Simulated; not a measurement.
# Lu6N6, a composed functional: a self-consistent calculation at fixed positions

Program: an electronic-structure code (development build), plane waves with its own PAW datasets. The cell is a slab in vacuum. It was generated, and needn't be a real material.

## Input

Lengths are in Å, energies in eV and positions fractional. Keys for the starting density, mixing and convergence are left out.

```yaml
crystal:
  lattice:
    - [3.538226, 0.0, 0.0]
    - [1.661158, -2.932103, 0.0]
    - [0.0, 0.0, 32.19078323]
  atoms:
    - { symbol: Lu, position: [0.063799, 0.099701, 0.26405074] }
    - { symbol: Lu, position: [0.362435, 0.46176, 0.35010878] }
    - { symbol: Lu, position: [0.660845, 0.873098, 0.43808038] }
    - { symbol: Lu, position: [0.91761, 0.261023, 0.52320622] }
    - { symbol: Lu, position: [0.213455, 0.593837, 0.60606582] }
    - { symbol: Lu, position: [0.492909, 0.029322, 0.68991194] }
    - { symbol: "N", position: [0.731578, 0.727967, 0.30700517] }
    - { symbol: "N", position: [0.054872, 0.188393, 0.39571321] }
    - { symbol: "N", position: [0.275797, 0.595342, 0.47496129] }
    - { symbol: "N", position: [0.536442, 0.957518, 0.56166523] }
    - { symbol: "N", position: [0.875182, 0.314487, 0.65040001] }
    - { symbol: "N", position: [0.198729, 0.720536, 0.73594926] }
kpoints:
  mp_grid: { grid: [6, 6, 1], shift: [0.5, 0.0, 0.0] }
magnetization:
  spin_polarized: false
scf:
  occupations: { method: fermi_dirac, width: 0.0147 }
  lower_state_search: "off"
hamiltonian:
  pseudopotentials: { kind: paw }
  xc: { exchange: rpbe, correlation: lyp }
efield:
  axis: 3
  dipole_correction: true
basis:
  ecutwfc: 420
```

## Result

- Free energy: -90730.5294 eV per cell, -7560.8775 eV per atom (its zero depends on the PAW datasets)
- Energy extrapolated to zero smearing: -90730.5251 eV per cell
- Valence electrons: 180
- k-points at the start of the run: 18
- Spin: not polarised

Electrons near each atom are the smooth valence density's integral over a sphere (radii in Å: Lu 1.40, N 1.02). The spheres may overlap, only waves up to 11 Å⁻¹ are summed, and the values aren't ionic charges.

| Atom | Electrons |
|---|---|
| Lu 1 | 22.87 |
| Lu 2 | 23.01 |
| Lu 3 | 23.11 |
| Lu 4 | 23.03 |
| Lu 5 | 23.02 |
| Lu 6 | 23.00 |
| N 7 | 4.86 |
| N 8 | 4.85 |
| N 9 | 4.88 |
| N 10 | 4.90 |
| N 11 | 4.88 |
| N 12 | 4.40 |

Long-wave Fourier components of the smooth valence density, as its integral over the cell times exp(-iG·r), in electrons:

| h k l | d, Å | Re | Im |
|---|---|---|---|
| 0 0 1 | 32.191 | -112 | -9.81 |
| 0 0 2 | 16.095 | -3.42 | -2.21 |
| 0 0 3 | 10.730 | 35.4 | 12.2 |
| 0 0 4 | 8.048 | 4.52 | 1.47 |
| 0 0 5 | 6.438 | -20.9 | -12.9 |
| 0 0 6 | 5.365 | -3.88 | -1.66 |
| 0 0 7 | 4.599 | 14.7 | 14.0 |
| 0 0 8 | 4.024 | 0.54 | 4.37 |
| 0 0 9 | 3.577 | -3.43 | -21.2 |
| 0 0 10 | 3.219 | -11.1 | -8.95 |
| 1 0 0 | 3.079 | -0.41 | -15.6 |
| 1 0 1 | 3.064 | 2.81 | -13.3 |
| 1 0 -1 | 3.064 | 0.81 | 15.6 |
| 1 0 2 | 3.024 | -3.19 | 14.5 |

This state isn't known to be the ground state.
